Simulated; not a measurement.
# Br4Be2, PBE: a self-consistent calculation at fixed positions

Program: an electronic-structure code (development build), plane waves with its own PAW datasets. The cell is a crystal's, with a point defect. It was generated, and needn't be a real material.

## Input

Lengths are in Å, energies in eV and positions fractional. Keys for the starting density, mixing and convergence are left out.

```yaml
crystal:
  lattice:
    - [0.035373, 0.00274, 5.539936]
    - [5.380686, 0.073076, 0.035539]
    - [2.740923, 5.419112, -2.749627]
  atoms:
    - { symbol: Br, position: [0.113185, 0.107199, 0.21926] }
    - { symbol: Be, position: [0.90899, 0.911887, 0.82199] }
    - { symbol: Br, position: [0.387863, 0.33157, 0.797357] }
    - { symbol: Br, position: [0.599937, 0.626554, 0.250907] }
    - { symbol: Be, position: [0.241499, 0.974341, 0.04801] }
    - { symbol: Br, position: [0.774765, 0.972493, 0.010518] }
kpoints:
  mp_grid: { grid: [4, 4, 4], shift: [0.5, 0.5, 0.0] }
magnetization:
  spin_polarized: false
scf:
  occupations: { method: fermi_dirac }
  lower_state_search: "off"
hamiltonian:
  pseudopotentials: { kind: paw }
  xc: pbe
basis:
  ecutwfc: 420
```

## Result

- Free energy: -11311.1274 eV per cell, -1885.1879 eV per atom (its zero depends on the PAW datasets)
- Energy extrapolated to zero smearing: -11311.0738 eV per cell
- Valence electrons: 32
- k-points at the start of the run: 32
- Spin: not polarised

Electrons near each atom are the smooth valence density's integral over a sphere (radii in Å: Br 1.40, Be 1.31). The spheres may overlap, only waves up to 11 Å⁻¹ are summed, and the values aren't ionic charges.

| Atom | Electrons |
|---|---|
| Br 1 | 6.48 |
| Be 2 | 2.17 |
| Br 3 | 6.19 |
| Br 4 | 6.20 |
| Be 5 | 2.53 |
| Br 6 | 6.82 |

Long-wave Fourier components of the smooth valence density, as its integral over the cell times exp(-iG·r), in electrons:

| h k l | d, Å | Re | Im |
|---|---|---|---|
| 0 0 1 | 5.383 | 9.58 | -4.98 |
| 1 0 0 | 4.927 | -2.30 | 0.46 |
| 1 0 -1 | 4.924 | -1.32 | 4.82 |
| 0 1 1 | 4.863 | 10.8 | -2.91 |
| 0 1 0 | 4.762 | 4.69 | -2.22 |
| 1 1 0 | 3.884 | 1.22 | -0.25 |
| 1 -1 -1 | 3.834 | 1.75 | 6.11 |
| 1 1 1 | 3.179 | -9.12 | 1.82 |
| 1 -1 -2 | 3.150 | -8.03 | 1.69 |
| 1 1 -1 | 3.121 | 9.50 | 4.32 |
| 1 -1 0 | 3.096 | 10.3 | 1.43 |
| 0 1 2 | 3.022 | 4.58 | 0.49 |
| 1 0 1 | 3.013 | 2.10 | -0.04 |
| 1 0 -2 | 3.011 | 2.42 | 5.46 |

This state isn't known to be the ground state.
